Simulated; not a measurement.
# RhDy, r2SCAN: a self-consistent calculation at fixed positions

Program: an electronic-structure code (development build), plane waves with its own PAW datasets. The cell is a known structure type with other elements put in, then strained and with its atoms displaced. It was generated, and needn't be a real material.

## Input

Lengths are in Å, energies in eV and positions fractional. Keys for the starting density, mixing and convergence are left out.

```yaml
crystal:
  lattice:
    - [3.550055, 0.039252, -0.06143]
    - [0.039252, 3.520819, 0.025381]
    - [-0.06143, 0.025381, 3.528565]
  atoms:
    - { symbol: Rh, position: [0.462036, 0.51148, 0.546534] }
    - { symbol: Dy, position: [0.003075, 0.994057, 0.012545] }
kpoints:
  mp_grid: { grid: [5, 5, 5], shift: [0.0, 0.0, 0.0] }
magnetization:
  spin_polarized: false
scf:
  occupations: { method: fermi_dirac }
  lower_state_search: standard
hamiltonian:
  pseudopotentials: { kind: paw }
  xc: r2scan
basis:
  ecutwfc: 500
```

## Result

- Free energy: -17030.1038 eV per cell, -8515.0519 eV per atom (its zero depends on the PAW datasets)
- Energy extrapolated to zero smearing: -17029.9620 eV per cell
- Valence electrons: 37
- k-points at the start of the run: 63
- Spin: not polarised

Electrons near each atom are the smooth valence density's integral over a sphere (radii in Å: Rh 1.40, Dy 1.40). The spheres may overlap, only waves up to 11 Å⁻¹ are summed, and the values aren't ionic charges.

| Atom | Electrons |
|---|---|
| Rh 1 | 16.15 |
| Dy 2 | 17.83 |

Long-wave Fourier components of the smooth valence density, as its integral over the cell times exp(-iG·r), in electrons:

| h k l | d, Å | Re | Im |
|---|---|---|---|
| 1 0 0 | 3.548 | 2.17 | -3.18 |
| 0 0 1 | 3.527 | 2.30 | 2.42 |
| 0 1 0 | 3.520 | 1.84 | 1.41 |
| 1 0 -1 | 2.546 | 18.9 | 5.30 |
| 1 1 0 | 2.527 | 19.9 | 1.71 |
| 0 1 1 | 2.510 | 19.3 | -3.67 |
| 0 1 -1 | 2.473 | 19.3 | 3.18 |
| 1 -1 0 | 2.471 | 19.2 | 2.11 |
| 1 0 1 | 2.459 | 19.4 | -1.52 |
| 1 1 -1 | 2.068 | 2.73 | -2.21 |
| 1 -1 -1 | 2.058 | 3.27 | -3.71 |
| 1 1 1 | 2.041 | 2.09 | 0.32 |
| 1 -1 1 | 1.991 | 1.96 | -1.28 |
| 2 0 0 | 1.774 | 12.1 | 2.21 |

This state isn't known to be the ground state.
